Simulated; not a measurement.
# PrInAg2, a composed functional: a self-consistent calculation at fixed positions

Program: an electronic-structure code (development build), plane waves with its own PAW datasets. The cell is a known structure type with other elements put in, at an estimated volume. It was generated, and needn't be a real material.

## Input

Lengths are in Å, energies in eV and positions fractional. Keys for the starting density, mixing and convergence are left out.

```yaml
crystal:
  lattice:
    - [0.0, 3.5533713, 3.5533713]
    - [3.5533713, 0.0, 3.5533713]
    - [3.5533713, 3.5533713, 0.0]
  atoms:
    - { symbol: Pr, position: [0.0, 0.0, 0.0] }
    - { symbol: In, position: [0.5, 0.5, 0.5] }
    - { symbol: Ag, position: [0.25, 0.25, 0.25] }
    - { symbol: Ag, position: [0.75, 0.75, 0.75] }
kpoints:
  mp_grid: { grid: [5, 5, 5], shift: [0.0, 0.0, 0.0] }
magnetization:
  spin_polarized: false
scf:
  occupations: { method: gaussian, width: 0.012 }
  lower_state_search: standard
hamiltonian:
  pseudopotentials: { kind: paw }
  xc: { exchange: r2scan, correlation: pbe }
basis:
  ecutwfc: 500
```

## Result

- Free energy: -27766.0642 eV per cell, -6941.5160 eV per atom (its zero depends on the PAW datasets)
- Energy extrapolated to zero smearing: -27766.0635 eV per cell
- Valence electrons: 64
- k-points at the start of the run: 10
- Spin: not polarised

Electrons near each atom are the smooth valence density's integral over a sphere (radii in Å: Pr 1.40, In 1.40, Ag 1.40). The spheres may overlap, only waves up to 11 Å⁻¹ are summed, and the values aren't ionic charges.

| Atom | Electrons |
|---|---|
| Pr 1 | 10.40 |
| In 2 | 11.44 |
| Ag 3 | 18.12 |
| Ag 4 | 18.12 |

Long-wave Fourier components of the smooth valence density, as its integral over the cell times exp(-iG·r), in electrons:

| h k l | d, Å | Re | Im |
|---|---|---|---|
| 0 0 1 | 4.103 | -1.59 | 0.00 |
| 0 1 0 | 4.103 | -1.59 | 0.00 |
| 1 0 0 | 4.103 | -1.59 | 0.00 |
| 1 1 1 | 4.103 | -1.59 | 0.00 |
| 0 1 1 | 3.553 | -12.7 | 0.00 |
| 1 0 1 | 3.553 | -12.7 | 0.00 |
| 1 1 0 | 3.553 | -12.7 | 0.00 |
| 1 2 1 | 2.513 | 32.2 | 0.00 |
| 2 1 1 | 2.513 | 32.2 | 0.00 |
| 0 1 -1 | 2.513 | 32.2 | 0.00 |
| 1 0 -1 | 2.513 | 32.2 | 0.00 |
| 1 1 2 | 2.513 | 32.2 | 0.00 |
| 1 -1 0 | 2.513 | 32.2 | 0.00 |
| 0 1 2 | 2.143 | -2.28 | 0.00 |

This state isn't known to be the ground state.
